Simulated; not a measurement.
# TePd2NaO6, PBE: a self-consistent calculation at fixed positions

Program: an electronic-structure code (development build), plane waves with its own PAW datasets. The cell is a crystal's, with a point defect. It was generated, and needn't be a real material.

## Input

Lengths are in Å, energies in eV and positions fractional. Keys for the starting density, mixing and convergence are left out.

```yaml
crystal:
  lattice:
    - [2.648934, 4.487259, -0.156029]
    - [2.685892, -4.511568, 0.020852]
    - [2.363866, 0.100643, -5.550061]
  atoms:
    - { symbol: Te, position: [0.997471, 0.015984, 0.987187] }
    - { symbol: Pd, position: [0.658308, 0.334115, 0.006639] }
    - { symbol: Pd, position: [0.355695, 0.640613, 0.996993] }
    - { symbol: Na, position: [0.816926, 0.194313, 0.524026] }
    - { symbol: O, position: [0.339102, 0.032249, 0.823479] }
    - { symbol: O, position: [0.970868, 0.640921, 0.165076] }
    - { symbol: O, position: [0.627283, 0.959468, 0.228637] }
    - { symbol: O, position: [0.073387, 0.392657, 0.815366] }
    - { symbol: O, position: [0.782879, 0.743643, 0.850006] }
    - { symbol: O, position: [0.267294, 0.263703, 0.136567] }
kpoints:
  mp_grid: { grid: [4, 4, 4], shift: [0.0, 0.5, 0.0] }
magnetization:
  spin_polarized: false
scf:
  occupations: { method: fermi_dirac }
  lower_state_search: "off"
hamiltonian:
  pseudopotentials: { kind: paw }
  xc: pbe
basis:
  ecutwfc: 420
```

## Result

- Free energy: -25804.2120 eV per cell, -2580.4212 eV per atom (its zero depends on the PAW datasets)
- Energy extrapolated to zero smearing: -25804.1379 eV per cell
- Valence electrons: 97
- k-points at the start of the run: 32
- Spin: not polarised

Electrons near each atom are the smooth valence density's integral over a sphere (radii in Å: Te 1.40, Pd 1.40, Na 1.40, O 0.95). The spheres may overlap, only waves up to 11 Å⁻¹ are summed, and the values aren't ionic charges.

| Atom | Electrons |
|---|---|
| Te 1 | 15.98 |
| Pd 2 | 18.14 |
| Pd 3 | 18.18 |
| Na 4 | 8.29 |
| O 5 | 5.85 |
| O 6 | 5.71 |
| O 7 | 5.64 |
| O 8 | 5.79 |
| O 9 | 5.95 |
| O 10 | 5.99 |

Long-wave Fourier components of the smooth valence density, as its integral over the cell times exp(-iG·r), in electrons:

| h k l | d, Å | Re | Im |
|---|---|---|---|
| 0 0 1 | 5.485 | 51.0 | 1.92 |
| 1 -1 0 | 4.497 | -2.25 | 6.19 |
| 0 1 0 | 4.315 | 0.11 | -8.34 |
| 1 0 0 | 4.229 | 2.01 | 5.58 |
| 1 0 1 | 4.214 | -2.55 | -4.34 |
| 0 1 1 | 4.175 | -6.78 | 4.94 |
| 1 -1 1 | 3.548 | 9.47 | -3.77 |
| 1 -1 -1 | 3.411 | 9.42 | -6.49 |
| 0 1 -1 | 2.930 | -7.78 | 4.02 |
| 1 0 -1 | 2.863 | -6.09 | -10.1 |
| 1 0 2 | 2.849 | -1.75 | 6.06 |
| 0 1 2 | 2.801 | -9.67 | -5.28 |
| 0 0 2 | 2.743 | 22.4 | 0.49 |
| 1 1 1 | 2.667 | 20.9 | 2.40 |

This state isn't known to be the ground state.
